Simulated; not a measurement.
# O4La4N4IrNi3, PBE: a self-consistent calculation at fixed positions

Program: an electronic-structure code (development build), plane waves with its own PAW datasets. The cell is a crystal's, with a point defect. It was generated, and needn't be a real material.

## Input

Lengths are in Å, energies in eV and positions fractional. Keys for the starting density, mixing and convergence are left out.

```yaml
crystal:
  lattice:
    - [7.460729, -0.049134, 0.018023]
    - [-0.024567, 3.743029, 0.000193]
    - [0.018458, 0.000396, 7.439965]
  atoms:
    - { symbol: O, position: [0.372747, 0.762495, 0.442721] }
    - { symbol: O, position: [0.874814, 0.719838, 0.43289] }
    - { symbol: O, position: [0.118136, 0.251914, 0.554911] }
    - { symbol: O, position: [0.639115, 0.229808, 0.559817] }
    - { symbol: La, position: [0.132314, 0.231956, 0.170928] }
    - { symbol: La, position: [0.632039, 0.252832, 0.15143] }
    - { symbol: La, position: [0.38413, 0.738017, 0.821247] }
    - { symbol: La, position: [0.876891, 0.748932, 0.836102] }
    - { symbol: "N", position: [0.368429, 0.747494, 0.178153] }
    - { symbol: "N", position: [0.874597, 0.793755, 0.182691] }
    - { symbol: "N", position: [0.129477, 0.238241, 0.822153] }
    - { symbol: "N", position: [0.627254, 0.255444, 0.808703] }
    - { symbol: Ir, position: [0.380298, 0.240251, 0.495896], spin: 1.0 }
    - { symbol: Ni, position: [0.874692, 0.269359, 0.498226], spin: -2.0 }
    - { symbol: Ni, position: [0.128459, 0.724364, 0.504641], spin: 2.0 }
    - { symbol: Ni, position: [0.631588, 0.7387, 0.494303], spin: 2.0 }
kpoints:
  mp_grid: { grid: [3, 5, 3], shift: [0.0, 0.5, 0.0] }
magnetization:
  spin_polarized: true
scf:
  occupations: { method: fermi_dirac }
hamiltonian:
  pseudopotentials: { kind: paw }
  xc: pbe
basis:
  ecutwfc: 420
```

## Result

- Free energy: -58252.4191 eV per cell, -3640.7762 eV per atom (its zero depends on the PAW datasets)
- Energy extrapolated to zero smearing: -58252.2260 eV per cell
- Valence electrons: 159
- k-points at the start of the run: 23
- Spin: collinear
- Total spin moment of the cell: about 0.5 μB

Electrons near each atom are the smooth valence density's integral over a sphere (radii in Å: O 0.95, La 1.40, N 1.02, Ir 1.40, Ni 1.38). The spheres may overlap, only waves up to 11 Å⁻¹ are summed, and the values aren't ionic charges. The spin moments are the program's own, from other spheres that don't overlap.

| Atom | Electrons | Spin moment, μB |
|---|---|---|
| O 1 | 5.89 | 0.06 |
| O 2 | 5.73 | 0.01 |
| O 3 | 5.77 | 0.00 |
| O 4 | 5.77 | 0.02 |
| La 5 | 8.39 | 0.00 |
| La 6 | 8.35 | 0.00 |
| La 7 | 8.39 | 0.01 |
| La 8 | 8.35 | 0.00 |
| N 9 | 4.66 | 0.10 |
| N 10 | 4.68 | 0.01 |
| N 11 | 4.64 | 0.03 |
| N 12 | 4.70 | -0.02 |
| Ir 13 | 16.91 | 0.04 |
| Ni 14 | 18.92 | 0.00 |
| Ni 15 | 18.65 | -0.13 |
| Ni 16 | 18.55 | 0.29 |

Long-wave Fourier components of the smooth valence density, as its integral over the cell times exp(-iG·r), in electrons:

| h k l | d, Å | Re | Im |
|---|---|---|---|
| 1 0 0 | 7.460 | 1.40 | 2.29 |
| 0 0 1 | 7.440 | -61.5 | -0.33 |
| 1 0 1 | 5.281 | -1.82 | -2.06 |
| 1 0 -1 | 5.255 | -1.99 | -1.33 |
| 0 1 0 | 3.743 | -3.24 | 2.64 |
| 2 0 0 | 3.730 | -2.65 | -2.79 |
| 0 0 2 | 3.720 | 48.7 | 0.58 |
| 1 -1 0 | 3.363 | -4.84 | 1.52 |
| 0 1 1 | 3.344 | 8.15 | -4.57 |
| 0 1 -1 | 3.343 | 1.59 | -2.28 |
| 2 0 1 | 3.341 | 5.33 | 4.17 |
| 1 0 2 | 3.336 | 1.71 | 3.24 |
| 2 0 -1 | 3.328 | -3.00 | 1.72 |
| 1 1 0 | 3.328 | 0.55 | -3.41 |

This state isn't known to be the ground state.
